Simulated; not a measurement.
# CoP, PBE0: a self-consistent calculation at fixed positions

Program: an electronic-structure code (development build), plane waves with its own PAW datasets. The cell is a known structure type with other elements put in, then strained and with its atoms displaced. It was generated, and needn't be a real material.

## Input

Lengths are in Å, energies in eV and positions fractional. Keys for the starting density, mixing and convergence are left out.

```yaml
crystal:
  lattice:
    - [2.971993, -0.003122, -0.065554]
    - [-0.003122, 2.869073, 0.020589]
    - [-0.065554, 0.020589, 2.867793]
  atoms:
    - { symbol: Co, position: [0.487943, 0.498487, 0.520305], spin: 3.0 }
    - { symbol: P, position: [0.026328, 0.007538, 0.987767] }
kpoints:
  mp_grid: { grid: [6, 6, 6], shift: [0, 0, 0] }
magnetization:
  spin_polarized: true
scf:
  occupations: { method: fermi_dirac }
hamiltonian:
  pseudopotentials: { kind: paw }
  xc: pbe0
basis:
  ecutwfc: 420
```

## Result

- Free energy: -5880.2326 eV per cell, -2940.1163 eV per atom (its zero depends on the PAW datasets)
- Energy extrapolated to zero smearing: -5880.2300 eV per cell
- Valence electrons: 22
- k-points at the start of the run: 112
- Spin: collinear
- Total spin moment of the cell: about 1.4 μB

Electrons near each atom are the smooth valence density's integral over a sphere (radii in Å: Co 1.39, P 1.39). The spheres may overlap, only waves up to 11 Å⁻¹ are summed, and the values aren't ionic charges. The spin moments are the program's own, from other spheres that don't overlap.

| Atom | Electrons | Spin moment, μB |
|---|---|---|
| Co 1 | 16.84 | 1.60 |
| P 2 | 4.67 | -0.01 |

Long-wave Fourier components of the smooth valence density, as its integral over the cell times exp(-iG·r), in electrons:

| h k l | d, Å | Re | Im |
|---|---|---|---|
| 1 0 0 | 2.970 | -10.9 | -1.24 |
| 0 1 0 | 2.869 | -10.8 | -0.20 |
| 0 0 1 | 2.865 | -10.7 | 1.70 |
| 1 0 -1 | 2.110 | 10.2 | 1.94 |
| 1 -1 0 | 2.065 | 10.2 | 0.62 |
| 1 1 0 | 2.062 | 10.1 | 0.77 |
| 0 1 1 | 2.042 | 10.0 | -1.14 |
| 1 0 1 | 2.017 | 9.90 | -0.52 |
| 0 1 -1 | 2.013 | 9.81 | 1.28 |
| 1 -1 -1 | 1.709 | -8.14 | -1.58 |
| 1 1 -1 | 1.690 | -8.03 | -1.70 |
| 1 1 1 | 1.657 | -8.07 | 0.35 |
| 1 -1 1 | 1.643 | -8.00 | 0.49 |
| 2 0 0 | 1.485 | 6.71 | 1.11 |

This state isn't known to be the ground state.
